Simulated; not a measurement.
# Ni2Cl4, PBE: a self-consistent calculation at fixed positions

Program: an electronic-structure code (development build), plane waves with its own PAW datasets. The cell is a slab in vacuum. It was generated, and needn't be a real material.

## Input

Lengths are in Å, energies in eV and positions fractional. Keys for the starting density, mixing and convergence are left out.

```yaml
crystal:
  lattice:
    - [6.000115, 0.0, 0.0]
    - [-1.033608, -3.355321, 0.0]
    - [0.0, 0.0, 17.495778]
  atoms:
    - { symbol: Ni, position: [0.970247, 0.275704, 0.096874] }
    - { symbol: Ni, position: [0.849332, 0.628625, 0.255486] }
    - { symbol: Cl, position: [0.685797, 0.658132, 0.115439] }
    - { symbol: Cl, position: [0.620381, 0.085247, 0.317452] }
    - { symbol: Cl, position: [0.245873, 0.927805, 0.051949] }
    - { symbol: Cl, position: [0.244865, 0.291848, 0.216738] }
kpoints:
  mp_grid: { grid: [3, 5, 1], shift: [0.0, 0.5, 0.0] }
magnetization:
  spin_polarized: false
scf:
  occupations: { method: fermi_dirac }
  lower_state_search: "off"
hamiltonian:
  pseudopotentials: { kind: paw }
  xc: pbe
basis:
  ecutwfc: 420
```

## Result

- Free energy: -15997.7222 eV per cell, -2666.2870 eV per atom (its zero depends on the PAW datasets)
- Energy extrapolated to zero smearing: -15997.5048 eV per cell
- Valence electrons: 64
- k-points at the start of the run: 8
- Spin: not polarised

Electrons near each atom are the smooth valence density's integral over a sphere (radii in Å: Ni 1.38, Cl 1.28). The spheres may overlap, only waves up to 11 Å⁻¹ are summed, and the values aren't ionic charges.

| Atom | Electrons |
|---|---|
| Ni 1 | 17.11 |
| Ni 2 | 16.95 |
| Cl 3 | 6.13 |
| Cl 4 | 6.11 |
| Cl 5 | 6.10 |
| Cl 6 | 6.05 |

Long-wave Fourier components of the smooth valence density, as its integral over the cell times exp(-iG·r), in electrons:

| h k l | d, Å | Re | Im |
|---|---|---|---|
| 0 0 1 | 17.496 | 24.2 | -47.7 |
| 0 0 2 | 8.748 | -15.5 | -23.0 |
| 0 0 3 | 5.832 | -0.41 | -2.68 |
| 1 0 0 | 5.734 | 19.5 | 13.9 |
| 1 0 1 | 5.449 | 27.4 | -15.9 |
| 1 0 -1 | 5.449 | -1.47 | 11.2 |
| 1 0 2 | 4.796 | -3.00 | -27.8 |
| 1 0 -2 | 4.796 | -0.07 | 1.98 |
| 0 0 4 | 4.374 | 2.77 | -19.3 |
| 1 0 3 | 4.089 | -12.0 | -3.75 |
| 1 0 -3 | 4.089 | 1.77 | 6.46 |
| 0 0 5 | 3.499 | -20.6 | -17.7 |
| 1 0 4 | 3.478 | 5.78 | -5.37 |
| 1 0 -4 | 3.478 | -6.57 | 8.52 |

This state isn't known to be the ground state.
